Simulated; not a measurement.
# HoAs, PBE: a self-consistent calculation at fixed positions

Program: an electronic-structure code (development build), plane waves with its own PAW datasets. The cell is disordered. It was generated, and needn't be a real material.

## Input

Lengths are in Å, energies in eV and positions fractional. Keys for the starting density, mixing and convergence are left out.

```yaml
crystal:
  lattice:
    - [3.647565, 0.177658, 0.304838]
    - [0.001813, 3.1292, -0.263313]
    - [0.396742, -0.621751, 3.623744]
  atoms:
    - { symbol: Ho, position: [0.538945, 0.042024, 0.640629] }
    - { symbol: As, position: [0.955712, 0.392755, 0.145447] }
kpoints:
  mp_grid: { grid: [5, 6, 5], shift: [0.5, 0.5, 0.5] }
magnetization:
  spin_polarized: false
scf:
  occupations: { method: fermi_dirac }
  lower_state_search: "off"
hamiltonian:
  pseudopotentials: { kind: paw }
  xc: pbe
basis:
  ecutwfc: 420
```

## Result

- Free energy: -16174.1367 eV per cell, -8087.0683 eV per atom (its zero depends on the PAW datasets)
- Energy extrapolated to zero smearing: -16173.8430 eV per cell
- Valence electrons: 36
- k-points at the start of the run: 75
- Spin: not polarised

Electrons near each atom are the smooth valence density's integral over a sphere (radii in Å: Ho 1.40, As 1.40). The spheres may overlap, only waves up to 11 Å⁻¹ are summed, and the values aren't ionic charges.

| Atom | Electrons |
|---|---|
| Ho 1 | 19.32 |
| As 2 | 14.41 |

Long-wave Fourier components of the smooth valence density, as its integral over the cell times exp(-iG·r), in electrons:

| h k l | d, Å | Re | Im |
|---|---|---|---|
| 1 0 0 | 3.590 | -3.89 | 6.81 |
| 0 0 1 | 3.511 | -2.72 | 2.78 |
| 0 1 0 | 3.028 | 5.24 | -10.0 |
| 1 0 1 | 2.801 | 13.3 | -17.4 |
| 0 1 -1 | 2.663 | -10.0 | -16.6 |
| 1 1 0 | 2.426 | -15.0 | -1.41 |
| 1 0 -1 | 2.294 | 11.7 | 13.9 |
| 1 -1 0 | 2.217 | -17.8 | 2.81 |
| 1 -1 1 | 2.214 | 4.82 | -0.37 |
| 1 1 -1 | 2.071 | 11.3 | -3.40 |
| 0 1 1 | 2.044 | -10.9 | 10.5 |
| 1 1 1 | 1.928 | -5.21 | -9.15 |
| 2 0 0 | 1.795 | 12.5 | -0.52 |
| 0 0 2 | 1.755 | -3.09 | -13.6 |

This state isn't known to be the ground state.
